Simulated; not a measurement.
# Y2N2I2, r2SCAN: a self-consistent calculation at fixed positions

Program: an electronic-structure code (development build), plane waves with its own PAW datasets. The cell is a known structure type with other elements put in, at an estimated volume. It was generated, and needn't be a real material.

## Input

Lengths are in Å, energies in eV and positions fractional. Keys for the starting density, mixing and convergence are left out.

```yaml
crystal:
  lattice:
    - [0.0, 3.934296, 0.0]
    - [3.650367, -1.967148, 0.0]
    - [0.550852, 0.0, -10.581608]
  atoms:
    - { symbol: "Y", position: [0.147, 0.294, 0.864] }
    - { symbol: "Y", position: [0.853, 0.706, 0.136] }
    - { symbol: "N", position: [0.42366, 0.84732, 0.9694] }
    - { symbol: "N", position: [0.57634, 0.15268, 0.0306] }
    - { symbol: I, position: [0.1707, 0.3414, 0.3324] }
    - { symbol: I, position: [0.8293, 0.6586, 0.6676] }
kpoints:
  mp_grid: { grid: [5, 5, 2], shift: [0.0, 0.0, 0.0] }
magnetization:
  spin_polarized: false
scf:
  occupations: { method: fermi_dirac }
  lower_state_search: "off"
hamiltonian:
  pseudopotentials: { kind: paw }
  xc: r2scan
basis:
  ecutwfc: 500
```

## Result

- Free energy: -23552.6215 eV per cell, -3925.4369 eV per atom (its zero depends on the PAW datasets)
- Energy extrapolated to zero smearing: -23552.5846 eV per cell
- Valence electrons: 66
- k-points at the start of the run: 18
- Spin: not polarised

Electrons near each atom are the smooth valence density's integral over a sphere (radii in Å: Y 1.40, N 1.02, I 1.40). The spheres may overlap, only waves up to 11 Å⁻¹ are summed, and the values aren't ionic charges.

| Atom | Electrons |
|---|---|
| Y 1 | 8.77 |
| Y 2 | 8.77 |
| N 3 | 5.25 |
| N 4 | 5.25 |
| I 5 | 15.16 |
| I 6 | 15.16 |

Long-wave Fourier components of the smooth valence density, as its integral over the cell times exp(-iG·r), in electrons:

| h k l | d, Å | Re | Im |
|---|---|---|---|
| 0 0 1 | 10.582 | 6.83 | 0.00 |
| 0 0 2 | 5.291 | -8.35 | 0.00 |
| 0 1 0 | 3.645 | -12.0 | 0.00 |
| 0 0 3 | 3.527 | 19.1 | 0.00 |
| 0 1 1 | 3.503 | -1.23 | 0.00 |
| 1 0 0 | 3.462 | 11.4 | 0.00 |
| 1 -1 0 | 3.462 | 11.4 | 0.00 |
| 0 1 -1 | 3.393 | 16.9 | 0.00 |
| 1 0 1 | 3.315 | -16.1 | 0.00 |
| 1 -1 -1 | 3.315 | -16.1 | 0.00 |
| 1 0 -1 | 3.267 | 2.19 | 0.00 |
| 1 -1 1 | 3.267 | 2.19 | 0.00 |
| 0 1 2 | 3.078 | 32.3 | 0.00 |
| 0 1 -2 | 2.932 | -12.5 | 0.00 |

This state isn't known to be the ground state.
